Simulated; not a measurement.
# Al2GeAg3, a composed functional: a self-consistent calculation at fixed positions

Program: an electronic-structure code (development build), plane waves with its own PAW datasets. The cell is a known structure type with other elements put in, then strained and with its atoms displaced. It was generated, and needn't be a real material.

## Input

Lengths are in Å, energies in eV and positions fractional. Keys for the starting density, mixing and convergence are left out.

```yaml
crystal:
  lattice:
    - [2.648699, 4.572469, -0.059649]
    - [-2.727608, 4.618027, -0.039818]
    - [-0.01611, -0.046654, 4.313814]
  atoms:
    - { symbol: Al, position: [0.359761, 0.272855, 0.975085] }
    - { symbol: Al, position: [0.644933, 0.698971, 0.012929] }
    - { symbol: Ge, position: [0.035574, 0.946943, 0.998756] }
    - { symbol: Ag, position: [0.498142, 0.488714, 0.501952] }
    - { symbol: Ag, position: [0.469669, 0.008985, 0.455792] }
    - { symbol: Ag, position: [0.002972, 0.514994, 0.490894] }
kpoints:
  mp_grid: { grid: [4, 4, 4], shift: [0.0, 0.0, 0.0] }
magnetization:
  spin_polarized: false
scf:
  occupations: { method: gaussian, width: 0.0476 }
  lower_state_search: "off"
hamiltonian:
  pseudopotentials: { kind: paw }
  xc:
    exchange: { pbe: { weight: 1.0, kappa: 0.496, mu: 0.1064 } }
    correlation: lda
basis:
  ecutwfc: 420
```

## Result

- Free energy: -27983.7197 eV per cell, -4663.9533 eV per atom (its zero depends on the PAW datasets)
- Energy extrapolated to zero smearing: -27983.7178 eV per cell
- Valence electrons: 77
- k-points at the start of the run: 36
- Spin: not polarised

Electrons near each atom are the smooth valence density's integral over a sphere (radii in Å: Al 1.40, Ge 1.40, Ag 1.40). The spheres may overlap, only waves up to 11 Å⁻¹ are summed, and the values aren't ionic charges.

| Atom | Electrons |
|---|---|
| Al 1 | 2.27 |
| Al 2 | 2.23 |
| Ge 3 | 12.61 |
| Ag 4 | 18.32 |
| Ag 5 | 18.47 |
| Ag 6 | 18.33 |

Long-wave Fourier components of the smooth valence density, as its integral over the cell times exp(-iG·r), in electrons:

| h k l | d, Å | Re | Im |
|---|---|---|---|
| 0 1 0 | 4.675 | -5.36 | 3.23 |
| 1 0 0 | 4.605 | -5.96 | -6.01 |
| 1 1 0 | 4.594 | -5.80 | 2.11 |
| 0 0 1 | 4.313 | -31.5 | -4.73 |
| 1 1 -1 | 3.179 | 22.1 | -4.41 |
| 0 1 -1 | 3.177 | 22.7 | 6.61 |
| 1 0 -1 | 3.176 | 21.8 | -2.09 |
| 0 1 1 | 3.163 | 22.7 | 0.71 |
| 1 0 1 | 3.121 | 20.6 | 3.25 |
| 1 1 1 | 3.111 | 20.8 | 4.64 |
| 1 -1 0 | 2.688 | -3.09 | -9.17 |
| 1 2 0 | 2.681 | -3.03 | -1.09 |
| 2 1 0 | 2.642 | -2.47 | 3.06 |
| 0 2 0 | 2.337 | 36.3 | 3.43 |

This state isn't known to be the ground state.
